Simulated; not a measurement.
# Ag10B6, PBE: a self-consistent calculation at fixed positions

Program: an electronic-structure code (development build), plane waves with its own PAW datasets. The cell is a known structure type with other elements put in, then strained and with its atoms displaced. It was generated, and needn't be a real material.

## Input

Lengths are in Å, energies in eV and positions fractional. Keys for the starting density, mixing and convergence are left out.

```yaml
crystal:
  lattice:
    - [3.75819, 6.167559, 0.193804]
    - [-3.501115, 6.019137, 0.055087]
    - [0.096567, 0.100034, 4.973698]
  atoms:
    - { symbol: Ag, position: [0.342439, 0.313497, 0.989092] }
    - { symbol: Ag, position: [0.677631, 0.659607, 0.519405] }
    - { symbol: Ag, position: [0.638555, 0.674902, 0.008619] }
    - { symbol: Ag, position: [0.306134, 0.349161, 0.485765] }
    - { symbol: Ag, position: [0.236844, 0.001021, 0.733963] }
    - { symbol: Ag, position: [0.006394, 0.22412, 0.253211] }
    - { symbol: Ag, position: [0.770912, 0.224561, 0.770483] }
    - { symbol: Ag, position: [0.760707, 0.005569, 0.233298] }
    - { symbol: Ag, position: [0.989453, 0.777031, 0.735053] }
    - { symbol: Ag, position: [0.223995, 0.772993, 0.237616] }
    - { symbol: B, position: [0.590201, 0.005921, 0.758675] }
    - { symbol: B, position: [0.021628, 0.592501, 0.235526] }
    - { symbol: B, position: [0.397464, 0.608576, 0.749976] }
    - { symbol: B, position: [0.409263, 0.981369, 0.26852] }
    - { symbol: B, position: [0.021682, 0.401687, 0.756502] }
    - { symbol: B, position: [0.58496, 0.404439, 0.262215] }
kpoints:
  mp_grid: { grid: [3, 3, 4], shift: [0.5, 0.5, 0.0] }
magnetization:
  spin_polarized: false
scf:
  occupations: { method: fermi_dirac }
  lower_state_search: "off"
hamiltonian:
  pseudopotentials: { kind: paw }
  xc: pbe
basis:
  ecutwfc: 420
```

## Result

- Free energy: -76825.2385 eV per cell, -4801.5774 eV per atom (its zero depends on the PAW datasets)
- Energy extrapolated to zero smearing: -76825.1568 eV per cell
- Valence electrons: 208
- k-points at the start of the run: 19
- Spin: not polarised

Electrons near each atom are the smooth valence density's integral over a sphere (radii in Å: Ag 1.40, B 1.15). The spheres may overlap, only waves up to 11 Å⁻¹ are summed, and the values aren't ionic charges.

| Atom | Electrons |
|---|---|
| Ag 1 | 18.40 |
| Ag 2 | 18.32 |
| Ag 3 | 18.37 |
| Ag 4 | 18.42 |
| Ag 5 | 18.15 |
| Ag 6 | 18.07 |
| Ag 7 | 18.10 |
| Ag 8 | 18.10 |
| Ag 9 | 18.10 |
| Ag 10 | 18.17 |
| B 11 | 2.40 |
| B 12 | 2.37 |
| B 13 | 2.35 |
| B 14 | 2.40 |
| B 15 | 2.39 |
| B 16 | 2.34 |

Long-wave Fourier components of the smooth valence density, as its integral over the cell times exp(-iG·r), in electrons:

| h k l | d, Å | Re | Im |
|---|---|---|---|
| 1 0 0 | 6.343 | 4.62 | -2.23 |
| 0 1 0 | 6.122 | 8.36 | -0.40 |
| 1 1 0 | 6.086 | 3.43 | -0.81 |
| 0 0 1 | 4.968 | 1.66 | 0.63 |
| 1 0 1 | 4.016 | -9.61 | 2.77 |
| 1 1 1 | 3.925 | 5.51 | -0.28 |
| 0 1 -1 | 3.880 | 5.30 | -2.82 |
| 0 1 1 | 3.836 | 2.82 | -2.36 |
| 1 0 -1 | 3.814 | -4.14 | 3.90 |
| 1 1 -1 | 3.776 | 3.63 | 2.72 |
| 1 -1 0 | 3.625 | 31.7 | 3.42 |
| 2 1 0 | 3.603 | 28.8 | 7.32 |
| 1 2 0 | 3.481 | 32.0 | 3.18 |
| 2 0 0 | 3.171 | -45.3 | -3.92 |

This state isn't known to be the ground state.
